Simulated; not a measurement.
# V2Cu4O8, PBE +U: a self-consistent calculation at fixed positions

Program: an electronic-structure code (development build), plane waves with its own PAW datasets. The cell is a known structure type with other elements put in, at an estimated volume. It was generated, and needn't be a real material.

## Input

Lengths are in Å, energies in eV and positions fractional. Keys for the starting density, mixing and convergence are left out.

```yaml
crystal:
  lattice:
    - [0.0, 4.01353602, 4.01353602]
    - [4.01353602, 0.0, 4.01353602]
    - [4.01353602, 4.01353602, 0.0]
  atoms:
    - { symbol: V, position: [0.125, 0.125, 0.125], spin: 2.0 }
    - { symbol: V, position: [0.875, 0.875, 0.875], spin: 2.0 }
    - { symbol: Cu, position: [0.5, 0.5, 0.5], spin: 1.0 }
    - { symbol: Cu, position: [0.0, 0.5, 0.5], spin: 1.0 }
    - { symbol: Cu, position: [0.5, 0.5, 0.0], spin: 1.0 }
    - { symbol: Cu, position: [0.5, 0.0, 0.5], spin: 1.0 }
    - { symbol: O, position: [0.2639, 0.2639, 0.2639], spin: 0.0 }
    - { symbol: O, position: [0.2917, 0.7361, 0.7361], spin: 0.0 }
    - { symbol: O, position: [0.2639, 0.2639, 0.7083], spin: 0.0 }
    - { symbol: O, position: [0.7361, 0.2917, 0.7361], spin: 0.0 }
    - { symbol: O, position: [0.7083, 0.2639, 0.2639], spin: 0.0 }
    - { symbol: O, position: [0.7361, 0.7361, 0.7361], spin: 0.0 }
    - { symbol: O, position: [0.2639, 0.7083, 0.2639], spin: 0.0 }
    - { symbol: O, position: [0.7361, 0.7361, 0.2917], spin: 0.0 }
kpoints:
  mp_grid: { grid: [4, 4, 4], shift: [0.0, 0.0, 0.0] }
magnetization:
  spin_polarized: true
scf:
  occupations: { method: fermi_dirac }
hamiltonian:
  pseudopotentials: { kind: paw }
  xc: pbe
  hubbard:
    projectors: all-electron-ortho-atomic
    sites:
      - { species: Cu, l: d, u_eff: 5.35 }
      - { species: V, l: d, u_eff: 2.93 }
basis:
  ecutwfc: 420
```

## Result

- Free energy: -36847.1147 eV per cell, -2631.9368 eV per atom (its zero depends on the PAW datasets)
- Energy extrapolated to zero smearing: -36847.0415 eV per cell
- Valence electrons: 150
- k-points at the start of the run: 36 (the crystal's symmetry wasn't imposed)
- Spin: collinear
- Total spin moment of the cell: about -2.0 μB

Electrons near each atom are the smooth valence density's integral over a sphere (radii in Å: V 1.40, Cu 1.40, O 0.95). The spheres may overlap, only waves up to 11 Å⁻¹ are summed, and the values aren't ionic charges. The spin moments are the program's own, from other spheres that don't overlap.

| Atom | Electrons | Spin moment, μB |
|---|---|---|
| V 1 | 12.70 | 1.34 |
| V 2 | 12.70 | 1.34 |
| Cu 3 | 20.10 | -0.73 |
| Cu 4 | 20.10 | -0.74 |
| Cu 5 | 20.10 | -0.74 |
| Cu 6 | 20.10 | -0.74 |
| O 7 | 5.79 | -0.31 |
| O 8 | 5.79 | -0.30 |
| O 9 | 5.79 | -0.30 |
| O 10 | 5.79 | -0.30 |
| O 11 | 5.79 | -0.30 |
| O 12 | 5.79 | -0.31 |
| O 13 | 5.79 | -0.30 |
| O 14 | 5.79 | -0.30 |

Long-wave Fourier components of the smooth valence density, as its integral over the cell times exp(-iG·r), in electrons:

| h k l | d, Å | Re | Im |
|---|---|---|---|
| 0 0 1 | 4.634 | -24.3 | 0.00 |
| 0 1 0 | 4.634 | -24.3 | 0.00 |
| 1 0 0 | 4.634 | -24.3 | 0.00 |
| 1 1 1 | 4.634 | 24.3 | 0.00 |
| 0 1 -1 | 2.838 | 16.8 | 0.00 |
| 1 0 -1 | 2.838 | 16.8 | 0.00 |
| 1 1 2 | 2.838 | -16.8 | 0.00 |
| 1 2 1 | 2.838 | -16.8 | 0.00 |
| 1 -1 0 | 2.838 | 16.8 | 0.00 |
| 2 1 1 | 2.838 | -16.8 | 0.00 |
| 0 1 2 | 2.420 | -34.6 | 0.00 |
| 0 2 1 | 2.420 | -34.6 | 0.00 |
| 1 0 2 | 2.420 | -34.6 | 0.00 |
| 1 1 -1 | 2.420 | 34.5 | 0.00 |

This state isn't known to be the ground state.
